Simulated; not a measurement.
# Al4Hg2S8, PBE: a self-consistent calculation at fixed positions

Program: an electronic-structure code (development build), plane waves with its own PAW datasets. The cell is disordered. It was generated, and needn't be a real material.

## Input

Lengths are in Å, energies in eV and positions fractional. Keys for the starting density, mixing and convergence are left out.

```yaml
crystal:
  lattice:
    - [6.130778, 0.468389, -0.557779]
    - [-0.155731, 8.31917, -0.962596]
    - [0.274851, 0.286827, 6.718602]
  atoms:
    - { symbol: Al, position: [0.743068, 0.66975, 0.319617] }
    - { symbol: Al, position: [0.992746, 0.696879, 0.719984] }
    - { symbol: Hg, position: [0.220358, 0.543547, 0.290646] }
    - { symbol: Hg, position: [0.406009, 0.763914, 0.989455] }
    - { symbol: Al, position: [0.076783, 0.913499, 0.295249] }
    - { symbol: Al, position: [0.709424, 0.330547, 0.144055] }
    - { symbol: S, position: [0.232091, 0.302996, 0.785329] }
    - { symbol: S, position: [0.628411, 0.008874, 0.246551] }
    - { symbol: S, position: [0.045862, 0.025571, 0.893358] }
    - { symbol: S, position: [0.405153, 0.800077, 0.568042] }
    - { symbol: S, position: [0.635931, 0.480464, 0.666232] }
    - { symbol: S, position: [0.601054, 0.056583, 0.778609] }
    - { symbol: S, position: [0.872788, 0.198036, 0.527148] }
    - { symbol: S, position: [0.289359, 0.20805, 0.382746] }
kpoints:
  mp_grid: { grid: [3, 2, 3], shift: [0.5, 0.5, 0.0] }
magnetization:
  spin_polarized: false
scf:
  occupations: { method: fermi_dirac, width: 0.0119 }
  lower_state_search: "off"
hamiltonian:
  pseudopotentials: { kind: paw }
  xc: pbe
basis:
  ecutwfc: 420
```

## Result

- Free energy: -36984.7359 eV per cell, -2641.7669 eV per atom (its zero depends on the PAW datasets)
- Energy extrapolated to zero smearing: -36984.7331 eV per cell
- Valence electrons: 100
- k-points at the start of the run: 9
- Spin: not polarised

Electrons near each atom are the smooth valence density's integral over a sphere (radii in Å: Al 1.40, Hg 1.40, S 1.32). The spheres may overlap, only waves up to 11 Å⁻¹ are summed, and the values aren't ionic charges.

| Atom | Electrons |
|---|---|
| Al 1 | 1.65 |
| Al 2 | 1.54 |
| Hg 3 | 18.46 |
| Hg 4 | 18.47 |
| Al 5 | 1.59 |
| Al 6 | 1.50 |
| S 7 | 4.84 |
| S 8 | 5.01 |
| S 9 | 4.93 |
| S 10 | 5.03 |
| S 11 | 4.93 |
| S 12 | 4.85 |
| S 13 | 4.89 |
| S 14 | 4.94 |

Long-wave Fourier components of the smooth valence density, as its integral over the cell times exp(-iG·r), in electrons:

| h k l | d, Å | Re | Im |
|---|---|---|---|
| 0 1 0 | 8.336 | -3.94 | 13.1 |
| 0 0 1 | 6.707 | 2.99 | -7.68 |
| 1 0 0 | 6.155 | -15.6 | -24.3 |
| 0 1 -1 | 5.415 | 2.68 | 3.25 |
| 1 1 0 | 5.110 | 9.12 | -0.79 |
| 0 1 1 | 5.055 | 13.0 | 27.7 |
| 1 -1 0 | 4.806 | -15.2 | 29.4 |
| 1 0 -1 | 4.632 | 2.92 | -1.90 |
| 1 0 1 | 4.443 | -22.3 | -8.64 |
| 1 1 -1 | 4.226 | -11.7 | -14.5 |
| 0 2 0 | 4.168 | -1.76 | -7.91 |
| 1 -1 1 | 3.921 | 6.87 | 14.0 |
| 1 1 1 | 3.921 | 23.8 | -8.58 |
| 1 -1 -1 | 3.892 | -16.4 | -1.30 |

This state isn't known to be the ground state.
